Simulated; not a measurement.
# Ta2V4, r2SCAN: a self-consistent calculation at fixed positions

Program: an electronic-structure code (development build), plane waves with its own PAW datasets. The cell matches entry 1527465 of the Crystallography Open Database, at 1.001 times its volume per atom.

## Input

Lengths are in Å, energies in eV and positions fractional. Keys for the starting density, mixing and convergence are left out.

```yaml
crystal:
  lattice:
    - [0.0, 3.58110157, 3.58110157]
    - [3.58110157, 0.0, 3.58110157]
    - [3.58110157, 3.58110157, 0.0]
  atoms:
    - { symbol: Ta, position: [0.0, 0.0, 0.0] }
    - { symbol: Ta, position: [0.25, 0.25, 0.25] }
    - { symbol: V, position: [0.625, 0.625, 0.625] }
    - { symbol: V, position: [0.125, 0.625, 0.625] }
    - { symbol: V, position: [0.625, 0.625, 0.125] }
    - { symbol: V, position: [0.625, 0.125, 0.625] }
kpoints:
  mp_grid: { grid: [4, 4, 4], shift: [0.0, 0.0, 0.0] }
magnetization:
  spin_polarized: false
scf:
  occupations: { method: fermi_dirac }
  lower_state_search: "off"
hamiltonian:
  pseudopotentials: { kind: paw }
  xc: r2scan
basis:
  ecutwfc: 500
```

## Result

- Free energy: -31557.7111 eV per cell, -5259.6185 eV per atom (its zero depends on the PAW datasets)
- Energy extrapolated to zero smearing: -31557.5827 eV per cell
- Valence electrons: 78
- k-points at the start of the run: 8
- Spin: not polarised

Electrons near each atom are the smooth valence density's integral over a sphere (radii in Å: Ta 1.40, V 1.40). The spheres may overlap, only waves up to 11 Å⁻¹ are summed, and the values aren't ionic charges.

| Atom | Electrons |
|---|---|
| Ta 1 | 11.10 |
| Ta 2 | 11.10 |
| V 3 | 12.58 |
| V 4 | 12.58 |
| V 5 | 12.58 |
| V 6 | 12.58 |

Long-wave Fourier components of the smooth valence density, as its integral over the cell times exp(-iG·r), in electrons:

| h k l | d, Å | Re | Im |
|---|---|---|---|
| 0 0 1 | 4.135 | -5.42 | 5.42 |
| 0 1 0 | 4.135 | -5.42 | 5.42 |
| 1 0 0 | 4.135 | -5.42 | 5.42 |
| 1 1 1 | 4.135 | -5.42 | -5.42 |
| 0 1 -1 | 2.532 | 10.3 | 0.00 |
| 1 0 -1 | 2.532 | 10.3 | 0.00 |
| 1 1 2 | 2.532 | 10.3 | 0.00 |
| 1 2 1 | 2.532 | 10.3 | 0.00 |
| 1 -1 0 | 2.532 | 10.3 | 0.00 |
| 2 1 1 | 2.532 | 10.3 | 0.00 |
| 0 1 2 | 2.159 | 12.6 | 12.6 |
| 0 2 1 | 2.159 | 12.6 | 12.6 |
| 1 0 2 | 2.159 | 12.6 | 12.6 |
| 1 1 -1 | 2.159 | 12.6 | -12.6 |

This state isn't known to be the ground state.
